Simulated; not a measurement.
# CoN2C2Se2, PBE with spin-orbit coupling: a self-consistent calculation at fixed positions

Program: an electronic-structure code (development build), plane waves with its own PAW datasets. The cell is a known structure type with other elements put in, then strained and with its atoms displaced. It was generated, and needn't be a real material.

## Input

Lengths are in Å, energies in eV and positions fractional. Keys for the starting density, mixing and convergence are left out.

```yaml
crystal:
  lattice:
    - [0.035769, 3.779751, -0.07623]
    - [5.499679, -1.837949, -0.004627]
    - [1.995037, 0.142122, -6.088374]
  atoms:
    - { symbol: Co, position: [0.000998, 0.983688, 0.011442] }
    - { symbol: "N", position: [0.886143, 0.714398, 0.827324] }
    - { symbol: "N", position: [0.140433, 0.255674, 0.176224] }
    - { symbol: C, position: [0.750991, 0.518982, 0.774855] }
    - { symbol: C, position: [0.233977, 0.483202, 0.20783] }
    - { symbol: Se, position: [0.61197, 0.245964, 0.741066] }
    - { symbol: Se, position: [0.383862, 0.760348, 0.246416] }
kpoints:
  mp_grid: { grid: [5, 4, 3], shift: [0.5, 0.0, 0.5] }
magnetization:
  noncollinear: true
  spin_orbit: true
scf:
  occupations: { method: fermi_dirac, width: 0.0603 }
hamiltonian:
  pseudopotentials: { kind: paw_fr }
  xc: pbe
basis:
  ecutwfc: 420
```

## Result

- Free energy: -17329.2888 eV per cell, -2475.6127 eV per atom (its zero depends on the PAW datasets)
- Energy extrapolated to zero smearing: -17329.2522 eV per cell
- Valence electrons: 67
- k-points at the start of the run: 31
- Spin: spinor wavefunctions, with every site's spin moment under 0.01 μB

Electrons near each atom are the smooth valence density's integral over a sphere (radii in Å: Co 1.39, N 1.02, C 1.06, Se 1.40). The spheres may overlap, only waves up to 11 Å⁻¹ are summed, and the values aren't ionic charges.

| Atom | Electrons |
|---|---|
| Co 1 | 16.48 |
| N 2 | 5.12 |
| N 3 | 4.92 |
| C 4 | 4.87 |
| C 5 | 4.48 |
| Se 6 | 15.65 |
| Se 7 | 15.61 |

Long-wave Fourier components of the smooth valence density, as its integral over the cell times exp(-iG·r), in electrons:

| h k l | d, Å | Re | Im |
|---|---|---|---|
| 0 0 1 | 6.069 | 20.6 | -1.08 |
| 0 1 0 | 5.230 | 8.73 | 1.43 |
| 0 1 1 | 4.787 | 31.6 | 0.22 |
| 1 0 0 | 3.558 | 1.08 | -0.72 |
| 1 -1 0 | 3.547 | 1.91 | -2.86 |
| 0 1 -1 | 3.455 | -4.79 | 4.44 |
| 1 0 1 | 3.287 | -8.63 | -2.04 |
| 1 -1 -1 | 3.160 | -10.5 | 0.10 |
| 0 1 2 | 3.086 | 10.0 | -0.63 |
| 0 0 2 | 3.034 | -17.2 | -3.87 |
| 1 -1 1 | 2.973 | 38.7 | -1.87 |
| 1 0 -1 | 2.891 | 36.8 | -0.02 |
| 0 2 1 | 2.739 | 14.5 | 1.42 |
| 1 1 1 | 2.625 | -5.80 | 0.06 |

A later search on this cell and these settings reached a state 31 meV per atom lower, so the state above isn't the ground state.
